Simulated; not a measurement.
# Si2Tm, PBE: a self-consistent calculation at fixed positions

Program: an electronic-structure code (development build), plane waves with its own PAW datasets. The cell matches entry 1541214 of the Crystallography Open Database, at 0.983 times its volume per atom.

## Input

Lengths are in Å, energies in eV and positions fractional. Keys for the starting density, mixing and convergence are left out.

```yaml
crystal:
  lattice:
    - [3.739078, 0.0, 0.0]
    - [-1.869539, 3.238141, 0.0]
    - [0.0, 0.0, 4.047353]
  atoms:
    - { symbol: Si, position: [0.3333, 0.6667, 0.5] }
    - { symbol: Si, position: [0.6666, 0.3333, 0.5] }
    - { symbol: Tm, position: [0.0, 0.0, 0.0] }
kpoints:
  mp_grid: { grid: [6, 6, 5], shift: [0.0, 0.0, 0.5] }
magnetization:
  spin_polarized: false
scf:
  occupations: { method: fermi_dirac }
  lower_state_search: "off"
hamiltonian:
  pseudopotentials: { kind: paw }
  xc: pbe
basis:
  ecutwfc: 420
```

## Result

- Free energy: -14184.0504 eV per cell, -4728.0168 eV per atom (its zero depends on the PAW datasets)
- Energy extrapolated to zero smearing: -14183.9112 eV per cell
- Valence electrons: 31
- k-points at the start of the run: 39
- Spin: not polarised

Electrons near each atom are the smooth valence density's integral over a sphere (radii in Å: Si 1.40, Tm 1.40). The spheres may overlap, only waves up to 11 Å⁻¹ are summed, and the values aren't ionic charges.

| Atom | Electrons |
|---|---|
| Si 1 | 4.13 |
| Si 2 | 4.13 |
| Tm 3 | 21.14 |

Long-wave Fourier components of the smooth valence density, as its integral over the cell times exp(-iG·r), in electrons:

| h k l | d, Å | Re | Im |
|---|---|---|---|
| 0 0 1 | 4.047 | 14.2 | 0.00 |
| 0 1 0 | 3.238 | 15.1 | 0.00 |
| 1 0 0 | 3.238 | 15.1 | 0.00 |
| 1 -1 0 | 3.238 | 15.1 | 0.00 |
| 0 1 1 | 2.529 | 14.7 | 0.00 |
| 0 1 -1 | 2.529 | 14.7 | 0.00 |
| 1 0 1 | 2.529 | 14.7 | 0.00 |
| 1 0 -1 | 2.529 | 14.7 | 0.00 |
| 1 -1 1 | 2.529 | 14.7 | 0.00 |
| 1 -1 -1 | 2.529 | 14.7 | 0.00 |
| 0 0 2 | 2.024 | 11.9 | 0.00 |
| 1 1 0 | 1.869 | 10.6 | 0.00 |
| 1 -2 0 | 1.869 | 10.6 | 0.00 |
| 2 -1 0 | 1.869 | 10.6 | 0.00 |

This state isn't known to be the ground state.
